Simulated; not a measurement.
# Sn2Ba2Zn2, PBE: a self-consistent calculation at fixed positions

Program: an electronic-structure code (development build), plane waves with its own PAW datasets. The cell is strained, with displaced atoms. It was generated, and needn't be a real material.

## Input

Lengths are in Å, energies in eV and positions fractional. Keys for the starting density, mixing and convergence are left out.

```yaml
crystal:
  lattice:
    - [2.396295, 4.141768, -0.005265]
    - [-2.343395, 4.111226, -0.036477]
    - [0.06538, -0.050483, 9.824219]
  atoms:
    - { symbol: Sn, position: [0.373796, 0.331508, 0.225125] }
    - { symbol: Sn, position: [0.685499, 0.659376, 0.739514] }
    - { symbol: Ba, position: [0.005021, 0.015194, 0.988991] }
    - { symbol: Ba, position: [0.987456, 0.030619, 0.498723] }
    - { symbol: Zn, position: [0.411482, 0.364663, 0.753021] }
    - { symbol: Zn, position: [0.667453, 0.653095, 0.273118] }
kpoints:
  mp_grid: { grid: [4, 5, 2], shift: [0.0, 0.0, 0.5] }
magnetization:
  spin_polarized: false
scf:
  occupations: { method: fermi_dirac }
  lower_state_search: "off"
hamiltonian:
  pseudopotentials: { kind: paw }
  xc: pbe
basis:
  ecutwfc: 420
```

## Result

- Free energy: -30588.0404 eV per cell, -5098.0067 eV per atom (its zero depends on the PAW datasets)
- Energy extrapolated to zero smearing: -30588.0046 eV per cell
- Valence electrons: 72
- k-points at the start of the run: 20
- Spin: not polarised

Electrons near each atom are the smooth valence density's integral over a sphere (radii in Å: Sn 1.40, Ba 1.40, Zn 1.40). The spheres may overlap, only waves up to 11 Å⁻¹ are summed, and the values aren't ionic charges.

| Atom | Electrons |
|---|---|
| Sn 1 | 12.30 |
| Sn 2 | 12.38 |
| Ba 3 | 7.35 |
| Ba 4 | 7.36 |
| Zn 5 | 11.27 |
| Zn 6 | 11.15 |

Long-wave Fourier components of the smooth valence density, as the integral over the cell of the density times exp(-iG·r), in electrons:

| h k l | d, Å | Re | Im |
|---|---|---|---|
| 0 0 1 | 9.823 | -0.28 | 0.78 |
| 0 0 2 | 4.912 | -29.4 | -0.57 |
| 1 0 0 | 4.133 | -13.7 | 5.73 |
| 1 1 0 | 4.126 | -0.58 | 0.89 |
| 0 1 0 | 4.087 | -12.0 | -1.15 |
| 1 1 -1 | 3.818 | 0.81 | 0.36 |
| 1 0 1 | 3.818 | -3.13 | -3.71 |
| 1 0 -1 | 3.801 | 2.49 | -3.38 |
| 0 1 -1 | 3.796 | 2.23 | -1.58 |
| 1 1 1 | 3.790 | 0.23 | 6.43 |
| 0 1 1 | 3.751 | -1.53 | -3.81 |
| 0 0 3 | 3.274 | 0.94 | -0.86 |
| 1 1 -2 | 3.175 | 13.0 | -3.67 |
| 1 0 2 | 3.172 | 25.2 | -3.13 |

This state isn't known to be the ground state.
